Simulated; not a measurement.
# Pd, a composed functional: a self-consistent calculation at fixed positions

Program: an electronic-structure code (development build), plane waves with its own PAW datasets. The cell is a known structure type with other elements put in, at an estimated volume. It was generated, and needn't be a real material.

## Input

Lengths are in Å, energies in eV and positions fractional. Keys for the starting density, mixing and convergence are left out.

```yaml
crystal:
  lattice:
    - [0.0, 1.87581, 1.87581]
    - [1.87581, 0.0, 1.87581]
    - [1.87581, 1.87581, 0.0]
  atoms:
    - { symbol: Pd, position: [0.0, 0.0, 0.0] }
kpoints:
  mp_grid: { grid: [8, 8, 8], shift: [0.0, 0.0, 0.0] }
magnetization:
  spin_polarized: false
scf:
  occupations: { method: cold, width: 0.0106 }
  lower_state_search: "off"
hamiltonian:
  pseudopotentials: { kind: paw }
  xc: { exchange: r2scan, correlation: pbe }
basis:
  ecutwfc: 500
```

## Result

- Free energy: -6985.2060 eV per cell, -6985.2060 eV per atom (its zero depends on the PAW datasets)
- Energy extrapolated to zero smearing: -6985.2060 eV per cell
- Valence electrons: 18
- k-points at the start of the run: 29
- Spin: not polarised

Electrons near each atom are the smooth valence density's integral over a sphere (radii in Å: Pd 1.40). The spheres may overlap, only waves up to 11 Å⁻¹ are summed, and the values aren't ionic charges.

| Atom | Electrons |
|---|---|
| Pd 1 | 17.65 |

Long-wave Fourier components of the smooth valence density, as its integral over the cell times exp(-iG·r), in electrons:

| h k l | d, Å | Re | Im |
|---|---|---|---|
| 0 0 1 | 2.166 | 8.30 | 0.00 |
| 0 1 0 | 2.166 | 8.30 | 0.00 |
| 1 0 0 | 2.166 | 8.30 | 0.00 |
| 1 1 1 | 2.166 | 8.30 | 0.00 |
| 0 1 1 | 1.876 | 6.70 | 0.00 |
| 1 0 1 | 1.876 | 6.70 | 0.00 |
| 1 1 0 | 1.876 | 6.70 | 0.00 |
| 1 2 1 | 1.326 | 2.96 | 0.00 |
| 2 1 1 | 1.326 | 2.96 | 0.00 |
| 0 1 -1 | 1.326 | 2.96 | 0.00 |
| 1 0 -1 | 1.326 | 2.96 | 0.00 |
| 1 1 2 | 1.326 | 2.96 | 0.00 |
| 1 -1 0 | 1.326 | 2.96 | 0.00 |
| 0 1 2 | 1.131 | 1.55 | 0.00 |

This state isn't known to be the ground state.
